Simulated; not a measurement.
# Nd2N2, r2SCAN: a self-consistent calculation at fixed positions

Program: an electronic-structure code (development build), plane waves with its own PAW datasets. The cell is a known structure type with other elements put in, at an estimated volume. It was generated, and needn't be a real material.

## Input

Lengths are in Å, energies in eV and positions fractional. Keys for the starting density, mixing and convergence are left out.

```yaml
crystal:
  lattice:
    - [4.93049844, 2.46524922, 2.46524922]
    - [2.46524922, 4.93049844, 2.46524922]
    - [2.46524922, 2.46524922, 4.93049844]
  atoms:
    - { symbol: Nd, position: [0.0, 0.0, 0.0], spin: 3.0 }
    - { symbol: Nd, position: [0.5, 0.5, 0.5], spin: 3.0 }
    - { symbol: "N", position: [0.25, 0.25, 0.25] }
    - { symbol: "N", position: [0.75, 0.75, 0.75] }
kpoints:
  mp_grid: { grid: [6, 6, 6], shift: [0.0, 0.0, 0.0] }
magnetization:
  spin_polarized: true
scf:
  occupations: { method: fermi_dirac, width: 0.0157 }
  lower_state_search: "off"
hamiltonian:
  pseudopotentials: { kind: paw }
  xc: r2scan
basis:
  ecutwfc: 500
```

## Result

- Free energy: -15466.3792 eV per cell, -3866.5948 eV per atom (its zero depends on the PAW datasets)
- Energy extrapolated to zero smearing: -15466.3792 eV per cell
- Valence electrons: 38
- k-points at the start of the run: 32
- Spin: collinear
- Total spin moment of the cell: about 6.0 μB

Electrons near each atom are the smooth valence density's integral over a sphere (radii in Å: Nd 1.40, N 1.02). The spheres may overlap, only waves up to 11 Å⁻¹ are summed, and the values aren't ionic charges. The spin moments are the program's own, from other spheres that don't overlap.

| Atom | Electrons | Spin moment, μB |
|---|---|---|
| Nd 1 | 11.73 | 2.90 |
| Nd 2 | 11.73 | 2.90 |
| N 3 | 4.91 | -0.14 |
| N 4 | 4.91 | -0.14 |

Long-wave Fourier components of the smooth valence density, as its integral over the cell times exp(-iG·r), in electrons:

| h k l | d, Å | Re | Im |
|---|---|---|---|
| 0 1 1 | 2.847 | 5.50 | 0.00 |
| 2 2 2 | 2.847 | 5.50 | 0.00 |
| 1 0 1 | 2.847 | 5.50 | 0.00 |
| 1 1 0 | 2.847 | 5.50 | 0.00 |
| 1 2 1 | 2.465 | 15.7 | 0.00 |
| 2 1 1 | 2.465 | 15.7 | 0.00 |
| 1 1 2 | 2.465 | 15.7 | 0.00 |
| 1 -1 0 | 1.743 | 7.04 | 0.00 |
| 1 0 -1 | 1.743 | 7.04 | 0.00 |
| 3 3 2 | 1.743 | 7.04 | 0.00 |
| 0 1 -1 | 1.743 | 7.04 | 0.00 |
| 2 3 3 | 1.743 | 7.04 | 0.00 |
| 3 2 3 | 1.743 | 7.04 | 0.00 |
| 0 2 2 | 1.423 | 3.06 | 0.00 |

This state isn't known to be the ground state. An open f shell has many self-consistent states, and a run often ends in a higher one.
